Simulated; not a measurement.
# CuC2N2S2, PBE: a self-consistent calculation at fixed positions

Program: an electronic-structure code (development build), plane waves with its own PAW datasets. The cell matches entry 1559345 of the Crystallography Open Database, at 1.040 times its volume per atom.

## Input

Lengths are in Å, energies in eV and positions fractional. Keys for the starting density, mixing and convergence are left out.

```yaml
crystal:
  lattice:
    - [3.967354, 0.0, 0.0]
    - [1.682313, 5.255318, 0.0]
    - [0.528091, 1.119593, 6.021402]
  atoms:
    - { symbol: Cu, position: [0.0, 0.0, 0.0] }
    - { symbol: C, position: [0.22451, 0.51547, 0.78756] }
    - { symbol: C, position: [0.77549, 0.48453, 0.21244] }
    - { symbol: "N", position: [0.84415, 0.28463, 0.15861] }
    - { symbol: "N", position: [0.15585, 0.71537, 0.84139] }
    - { symbol: S, position: [0.32667, 0.22294, 0.71543] }
    - { symbol: S, position: [0.67333, 0.77706, 0.28457] }
kpoints:
  mp_grid: { grid: [5, 4, 3], shift: [0.5, 0.5, 0.5] }
magnetization:
  spin_polarized: false
scf:
  occupations: { method: fermi_dirac, width: 0.0334 }
  lower_state_search: "off"
hamiltonian:
  pseudopotentials: { kind: paw }
  xc: pbe
basis:
  ecutwfc: 420
```

## Result

- Free energy: -9696.9761 eV per cell, -1385.2823 eV per atom (its zero depends on the PAW datasets)
- Energy extrapolated to zero smearing: -9696.9732 eV per cell
- Valence electrons: 49
- k-points at the start of the run: 30
- Spin: not polarised

Electrons near each atom are the smooth valence density's integral over a sphere (radii in Å: Cu 1.40, C 1.06, N 1.02, S 1.32). The spheres may overlap, only waves up to 11 Å⁻¹ are summed, and the values aren't ionic charges.

| Atom | Electrons |
|---|---|
| Cu 1 | 18.72 |
| C 2 | 4.82 |
| C 3 | 4.82 |
| N 4 | 5.38 |
| N 5 | 5.38 |
| S 6 | 5.55 |
| S 7 | 5.55 |

Long-wave Fourier components of the smooth valence density, as the integral over the cell of the density times exp(-iG·r), in electrons:

| h k l | d, Å | Re | Im |
|---|---|---|---|
| 0 0 1 | 6.021 | 21.9 | 0.00 |
| 0 1 0 | 5.167 | 10.3 | 0.00 |
| 0 1 1 | 4.332 | 14.2 | 0.00 |
| 1 0 0 | 3.777 | 17.8 | 0.00 |
| 0 1 -1 | 3.609 | 13.5 | 0.00 |
| 1 1 0 | 3.596 | 14.1 | 0.00 |
| 1 1 1 | 3.318 | 7.99 | 0.00 |
| 1 0 1 | 3.239 | 32.2 | 0.00 |
| 1 0 -1 | 3.162 | 3.40 | 0.00 |
| 0 0 2 | 3.011 | 3.13 | 0.00 |
| 1 1 -1 | 2.898 | 27.2 | 0.00 |
| 0 1 2 | 2.837 | 9.85 | 0.00 |
| 1 -1 0 | 2.694 | 10.4 | 0.00 |
| 0 2 0 | 2.583 | 7.89 | 0.00 |

This state isn't known to be the ground state.
